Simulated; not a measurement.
# Tl4V2O7, PBE: a self-consistent calculation at fixed positions

Program: an electronic-structure code (development build), plane waves with its own PAW datasets. The cell is a crystal's, with a point defect. It was generated, and needn't be a real material.

## Input

Lengths are in Å, energies in eV and positions fractional. Keys for the starting density, mixing and convergence are left out.

```yaml
crystal:
  lattice:
    - [2.990302, 5.197336, 0.014871]
    - [-2.988023, 5.19602, 0.004114]
    - [0.014006, 0.014271, 7.76979]
  atoms:
    - { symbol: Tl, position: [0.326581, 0.334028, 0.577145] }
    - { symbol: V, position: [0.660614, 0.66739, 0.415736] }
    - { symbol: Tl, position: [0.338945, 0.329921, 0.089678] }
    - { symbol: Tl, position: [0.661953, 0.667766, 0.920066] }
    - { symbol: V, position: [0.994846, 0.004885, 0.277689] }
    - { symbol: Tl, position: [0.002424, 0.002366, 0.728765] }
    - { symbol: O, position: [0.997365, 0.997108, 0.505233] }
    - { symbol: O, position: [0.155575, 0.696236, 0.798268] }
    - { symbol: O, position: [0.167228, 0.167023, 0.799041] }
    - { symbol: O, position: [0.682165, 0.161438, 0.811007] }
    - { symbol: O, position: [0.826015, 0.312039, 0.201466] }
    - { symbol: O, position: [0.318321, 0.843222, 0.190706] }
    - { symbol: O, position: [0.838271, 0.843061, 0.206632] }
kpoints:
  mp_grid: { grid: [4, 4, 3], shift: [0.5, 0.5, 0.0] }
magnetization:
  spin_polarized: false
scf:
  occupations: { method: fermi_dirac }
  lower_state_search: "off"
hamiltonian:
  pseudopotentials: { kind: paw }
  xc: pbe
basis:
  ecutwfc: 420
```

## Result

- Free energy: -55556.6912 eV per cell, -4273.5916 eV per atom (its zero depends on the PAW datasets)
- Energy extrapolated to zero smearing: -55556.3794 eV per cell
- Valence electrons: 120
- k-points at the start of the run: 24
- Spin: not polarised

Electrons near each atom are the smooth valence density's integral over a sphere (radii in Å: Tl 1.40, V 1.40, O 0.95). The spheres may overlap, only waves up to 11 Å⁻¹ are summed, and the values aren't ionic charges.

| Atom | Electrons |
|---|---|
| Tl 1 | 11.16 |
| V 2 | 11.39 |
| Tl 3 | 11.11 |
| Tl 4 | 11.09 |
| V 5 | 14.27 |
| Tl 6 | 13.85 |
| O 7 | 5.93 |
| O 8 | 5.82 |
| O 9 | 5.69 |
| O 10 | 5.70 |
| O 11 | 5.64 |
| O 12 | 5.57 |
| O 13 | 5.60 |

Long-wave Fourier components of the smooth valence density, as the integral over the cell of the density times exp(-iG·r), in electrons:

| h k l | d, Å | Re | Im |
|---|---|---|---|
| 0 0 1 | 7.770 | 1.38 | -1.30 |
| 1 1 0 | 5.197 | 13.7 | -0.44 |
| 1 0 0 | 5.183 | 11.8 | 0.43 |
| 0 1 0 | 5.181 | 13.8 | -0.25 |
| 1 1 1 | 4.327 | -11.7 | -0.60 |
| 1 0 1 | 4.322 | 2.26 | 0.88 |
| 0 1 -1 | 4.313 | -12.3 | -0.20 |
| 1 1 -1 | 4.312 | 1.92 | 0.93 |
| 0 1 1 | 4.308 | 2.18 | -0.71 |
| 1 0 -1 | 4.302 | -15.7 | -0.63 |
| 0 0 2 | 3.885 | -18.8 | 2.06 |
| 1 1 2 | 3.117 | -4.72 | -0.59 |
| 1 0 2 | 3.116 | -42.0 | 0.17 |
| 0 1 -2 | 3.110 | -4.69 | 0.76 |

This state isn't known to be the ground state.
